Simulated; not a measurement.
# F6TiHf2, a composed functional: a self-consistent calculation at fixed positions

Program: an electronic-structure code (development build), plane waves with its own PAW datasets. The cell is a known structure type with other elements put in, at an estimated volume. It was generated, and needn't be a real material.

## Input

Lengths are in Å, energies in eV and positions fractional. Keys for the starting density, mixing and convergence are left out.

```yaml
crystal:
  lattice:
    - [5.25531883, 0.0, 0.0]
    - [-2.62765942, 4.55124349, 0.0]
    - [0.0, 0.0, 4.28149856]
  atoms:
    - { symbol: F, position: [0.156, 0.844, 0.244] }
    - { symbol: F, position: [0.156, 0.312, 0.244] }
    - { symbol: F, position: [0.688, 0.844, 0.244] }
    - { symbol: F, position: [0.844, 0.156, 0.756] }
    - { symbol: F, position: [0.312, 0.156, 0.756] }
    - { symbol: F, position: [0.844, 0.688, 0.756] }
    - { symbol: Ti, position: [0.0, 0.0, 0.0] }
    - { symbol: Hf, position: [0.3333, 0.6667, 0.7] }
    - { symbol: Hf, position: [0.6667, 0.3333, 0.3] }
kpoints:
  mp_grid: { grid: [4, 4, 4], shift: [0.0, 0.0, 0.5] }
magnetization:
  spin_polarized: false
scf:
  occupations: { method: fermi_dirac, width: 0.012 }
  lower_state_search: "off"
hamiltonian:
  pseudopotentials: { kind: paw }
  xc:
    exchange: { pbe: { weight: 1.0, kappa: 1.02, mu: 0.2076 } }
    correlation: pbe
basis:
  ecutwfc: 420
```

## Result

- Free energy: -38761.2864 eV per cell, -4306.8096 eV per atom (its zero depends on the PAW datasets)
- Energy extrapolated to zero smearing: -38761.2856 eV per cell
- Valence electrons: 106
- k-points at the start of the run: 20
- Spin: not polarised

Electrons near each atom are the smooth valence density's integral over a sphere (radii in Å: F 0.96, Ti 1.40, Hf 1.40). The spheres may overlap, only waves up to 11 Å⁻¹ are summed, and the values aren't ionic charges.

| Atom | Electrons |
|---|---|
| F 1 | 6.81 |
| F 2 | 6.81 |
| F 3 | 6.81 |
| F 4 | 6.81 |
| F 5 | 6.81 |
| F 6 | 6.81 |
| Ti 7 | 14.52 |
| Hf 8 | 23.76 |
| Hf 9 | 23.76 |

Long-wave Fourier components of the smooth valence density, as its integral over the cell times exp(-iG·r), in electrons:

| h k l | d, Å | Re | Im |
|---|---|---|---|
| 0 1 0 | 4.551 | -2.75 | 0.00 |
| 1 0 0 | 4.551 | -2.75 | 0.00 |
| 1 -1 0 | 4.551 | -2.78 | 0.00 |
| 0 0 1 | 4.282 | -2.55 | 0.00 |
| 0 1 1 | 3.119 | -7.78 | 0.00 |
| 0 1 -1 | 3.119 | 34.6 | 0.00 |
| 1 0 1 | 3.119 | 34.6 | 0.00 |
| 1 0 -1 | 3.119 | -7.78 | 0.00 |
| 1 -1 1 | 3.119 | -7.76 | 0.00 |
| 1 -1 -1 | 3.119 | 34.6 | 0.00 |
| 1 1 0 | 2.628 | 28.4 | 0.00 |
| 1 -2 0 | 2.628 | 28.4 | 0.00 |
| 2 -1 0 | 2.628 | 28.4 | 0.00 |
| 0 2 0 | 2.276 | -21.4 | 0.00 |

This state isn't known to be the ground state.
